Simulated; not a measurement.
# Mg2H4Si2Ir3Lu, a composed functional: a self-consistent calculation at fixed positions

Program: an electronic-structure code (development build), plane waves with its own PAW datasets. The cell is a stack of two films. It was generated, and needn't be a real material.

## Input

Lengths are in Å, energies in eV and positions fractional. Keys for the starting density, mixing and convergence are left out.

```yaml
crystal:
  lattice:
    - [3.070515, 0.023443, -0.024514]
    - [-0.045721, -6.109434, 0.009744]
    - [-0.066986, -0.013652, 8.542316]
  atoms:
    - { symbol: Mg, position: [0.291797, 0.912999, 0.069477] }
    - { symbol: Mg, position: [0.789673, 0.391432, 0.061495] }
    - { symbol: H, position: [0.281643, 0.901509, 0.30675] }
    - { symbol: H, position: [0.764107, 0.704609, 0.080629] }
    - { symbol: H, position: [0.237811, 0.403713, 0.220718] }
    - { symbol: H, position: [0.766857, 0.09351, 0.068099] }
    - { symbol: Si, position: [0.892989, 0.397323, 0.71522] }
    - { symbol: Si, position: [0.947213, 0.90526, 0.895684] }
    - { symbol: Ir, position: [0.445727, 0.663201, 0.808155] }
    - { symbol: Ir, position: [0.432295, 0.146683, 0.796717] }
    - { symbol: Ir, position: [0.406393, 0.404631, 0.504069] }
    - { symbol: Lu, position: [0.952134, 0.899309, 0.500849] }
kpoints:
  mp_grid: { grid: [6, 3, 2], shift: [0.5, 0.5, 0.5] }
magnetization:
  spin_polarized: false
scf:
  occupations: { method: gaussian, width: 0.012 }
  lower_state_search: "off"
hamiltonian:
  pseudopotentials: { kind: paw }
  xc: { exchange: { slater: 0.74, rpbe: 0.26 }, correlation: pbe }
basis:
  ecutwfc: 420
```

## Result

- Free energy: -54576.5807 eV per cell, -4548.0484 eV per atom (its zero depends on the PAW datasets)
- Energy extrapolated to zero smearing: -54576.5805 eV per cell
- Valence electrons: 108
- k-points at the start of the run: 18
- Spin: not polarised

Electrons near each atom are the smooth valence density's integral over a sphere (radii in Å: Mg 1.40, H 0.66, Si 1.40, Ir 1.40, Lu 1.40). The spheres may overlap, only waves up to 11 Å⁻¹ are summed, and the values aren't ionic charges.

| Atom | Electrons |
|---|---|
| Mg 1 | 9.97 |
| Mg 2 | 9.09 |
| H 3 | 0.64 |
| H 4 | 0.63 |
| H 5 | 0.55 |
| H 6 | 0.68 |
| Si 7 | 4.67 |
| Si 8 | 5.12 |
| Ir 9 | 16.42 |
| Ir 10 | 16.52 |
| Ir 11 | 15.82 |
| Lu 12 | 22.78 |

Long-wave Fourier components of the smooth valence density, as its integral over the cell times exp(-iG·r), in electrons:

| h k l | d, Å | Re | Im |
|---|---|---|---|
| 0 0 1 | 8.541 | -8.42 | 25.7 |
| 0 1 0 | 6.109 | 8.31 | 4.99 |
| 0 1 1 | 4.976 | -2.82 | -3.41 |
| 0 1 -1 | 4.962 | -3.40 | -2.84 |
| 0 0 2 | 4.271 | 22.0 | 3.06 |
| 0 1 2 | 3.505 | 2.69 | 6.80 |
| 0 1 -2 | 3.495 | 9.53 | 3.73 |
| 1 0 0 | 3.070 | -8.86 | -7.05 |
| 0 2 0 | 3.054 | 7.02 | 22.8 |
| 1 0 -1 | 2.904 | -18.3 | 15.2 |
| 0 2 1 | 2.879 | 14.2 | -27.1 |
| 1 0 1 | 2.875 | -7.97 | -16.0 |
| 0 2 -1 | 2.873 | -27.4 | -10.8 |
| 0 0 3 | 2.847 | -36.2 | -22.2 |

This state isn't known to be the ground state.
